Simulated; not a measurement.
# Nb2P2S2, revPBE with spin-orbit coupling: a self-consistent calculation at fixed positions

Program: an electronic-structure code (development build), plane waves with its own PAW datasets. The cell is strained, with displaced atoms. It was generated, and needn't be a real material.

## Input

Lengths are in Å, energies in eV and positions fractional. Keys for the starting density, mixing and convergence are left out.

```yaml
crystal:
  lattice:
    - [0.012963, -0.110749, 4.783191]
    - [3.562154, -0.044265, 0.009432]
    - [1.698117, 6.034456, -2.526107]
  atoms:
    - { symbol: Nb, position: [0.636522, 0.923146, 0.259375], spin: 1, spin_axis: [0.25125, 0.89285, -0.37376] }
    - { symbol: Nb, position: [0.409809, 0.073601, 0.773035], spin: 1, spin_axis: [0.25125, 0.89285, -0.37376] }
    - { symbol: P, position: [0.263944, 0.430805, 0.988643] }
    - { symbol: P, position: [0.784308, 0.47977, 0.023655] }
    - { symbol: S, position: [0.214744, 0.818802, 0.392985] }
    - { symbol: S, position: [0.774192, 0.260436, 0.564325] }
kpoints:
  mp_grid: { grid: [4, 5, 3], shift: [0.5, 0.0, 0.0] }
magnetization:
  noncollinear: true
  spin_orbit: true
scf:
  occupations: { method: methfessel_paxton, width: 0.02 }
hamiltonian:
  pseudopotentials: { kind: paw_fr }
  xc: revpbe
basis:
  ecutwfc: 420
```

## Result

- Free energy: -12445.3160 eV per cell, -2074.2193 eV per atom (its zero depends on the PAW datasets)
- Energy extrapolated to zero smearing: -12445.3161 eV per cell
- Valence electrons: 48
- k-points at the start of the run: 60
- Spin: spinor wavefunctions, with every site's spin moment under 0.01 μB

Electrons near each atom are the smooth valence density's integral over a sphere (radii in Å: Nb 1.40, P 1.39, S 1.32). The spheres may overlap, only waves up to 11 Å⁻¹ are summed, and the values aren't ionic charges.

| Atom | Electrons |
|---|---|
| Nb 1 | 11.52 |
| Nb 2 | 11.35 |
| P 3 | 4.92 |
| P 4 | 4.80 |
| S 5 | 5.39 |
| S 6 | 5.41 |

Long-wave Fourier components of the smooth valence density, as its integral over the cell times exp(-iG·r), in electrons:

| h k l | d, Å | Re | Im |
|---|---|---|---|
| 0 0 1 | 5.995 | 0.31 | -1.52 |
| 1 0 -1 | 4.512 | -10.4 | 0.31 |
| 1 0 0 | 4.371 | -12.1 | 2.03 |
| 0 1 0 | 3.437 | 10.6 | -1.45 |
| 0 1 1 | 3.391 | 5.49 | -2.02 |
| 1 0 -2 | 3.138 | 4.80 | 1.65 |
| 1 0 1 | 2.998 | 5.05 | -2.72 |
| 0 0 2 | 2.998 | -7.26 | 3.20 |
| 1 1 0 | 2.862 | -8.29 | 0.64 |
| 1 -1 -1 | 2.849 | -6.66 | 1.03 |
| 0 1 -1 | 2.692 | -9.78 | -0.33 |
| 1 1 -1 | 2.632 | -6.81 | 1.28 |
| 0 1 2 | 2.627 | -14.8 | 1.35 |
| 1 -1 -2 | 2.581 | 1.07 | -0.18 |

This state isn't known to be the ground state.
